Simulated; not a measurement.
# NaH, PBEsol: a self-consistent calculation at fixed positions

Program: an electronic-structure code (development build), plane waves with its own PAW datasets. The cell matches entry 9008680 of the Crystallography Open Database, at 1.042 times its volume per atom.

## Input

Lengths are in Å, energies in eV and positions fractional. Keys for the starting density, mixing and convergence are left out.

```yaml
crystal:
  lattice:
    - [0.0, 2.47389, 2.47389]
    - [2.47389, 0.0, 2.47389]
    - [2.47389, 2.47389, 0.0]
  atoms:
    - { symbol: Na, position: [0.0, 0.0, 0.0] }
    - { symbol: H, position: [0.5, 0.5, 0.5] }
kpoints:
  mp_grid: { grid: [6, 6, 6], shift: [0.0, 0.0, 0.0] }
magnetization:
  spin_polarized: false
scf:
  occupations: { method: fermi_dirac }
  lower_state_search: "off"
hamiltonian:
  pseudopotentials: { kind: paw }
  xc: pbesol
basis:
  ecutwfc: 420
```

## Result

- Free energy: -1491.8926 eV per cell, -745.9463 eV per atom (its zero depends on the PAW datasets)
- Energy extrapolated to zero smearing: -1491.8926 eV per cell
- Valence electrons: 10
- k-points at the start of the run: 16
- Spin: not polarised

Electrons near each atom are the smooth valence density's integral over a sphere (radii in Å: Na 1.40, H 0.66). The spheres may overlap, only waves up to 11 Å⁻¹ are summed, and the values aren't ionic charges.

| Atom | Electrons |
|---|---|
| Na 1 | 8.25 |
| H 2 | 0.60 |

Long-wave Fourier components of the smooth valence density, as its integral over the cell times exp(-iG·r), in electrons:

| h k l | d, Å | Re | Im |
|---|---|---|---|
| 0 0 1 | 2.857 | 5.76 | 0.00 |
| 0 1 0 | 2.857 | 5.76 | 0.00 |
| 1 0 0 | 2.857 | 5.76 | 0.00 |
| 1 1 1 | 2.857 | 5.76 | 0.00 |
| 0 1 1 | 2.474 | 6.74 | 0.00 |
| 1 0 1 | 2.474 | 6.74 | 0.00 |
| 1 1 0 | 2.474 | 6.74 | 0.00 |
| 0 1 -1 | 1.749 | 5.07 | 0.00 |
| 1 0 -1 | 1.749 | 5.07 | 0.00 |
| 1 1 2 | 1.749 | 5.07 | 0.00 |
| 1 2 1 | 1.749 | 5.07 | 0.00 |
| 1 -1 0 | 1.749 | 5.07 | 0.00 |
| 2 1 1 | 1.749 | 5.07 | 0.00 |
| 0 1 2 | 1.492 | 3.74 | 0.00 |

This state isn't known to be the ground state.
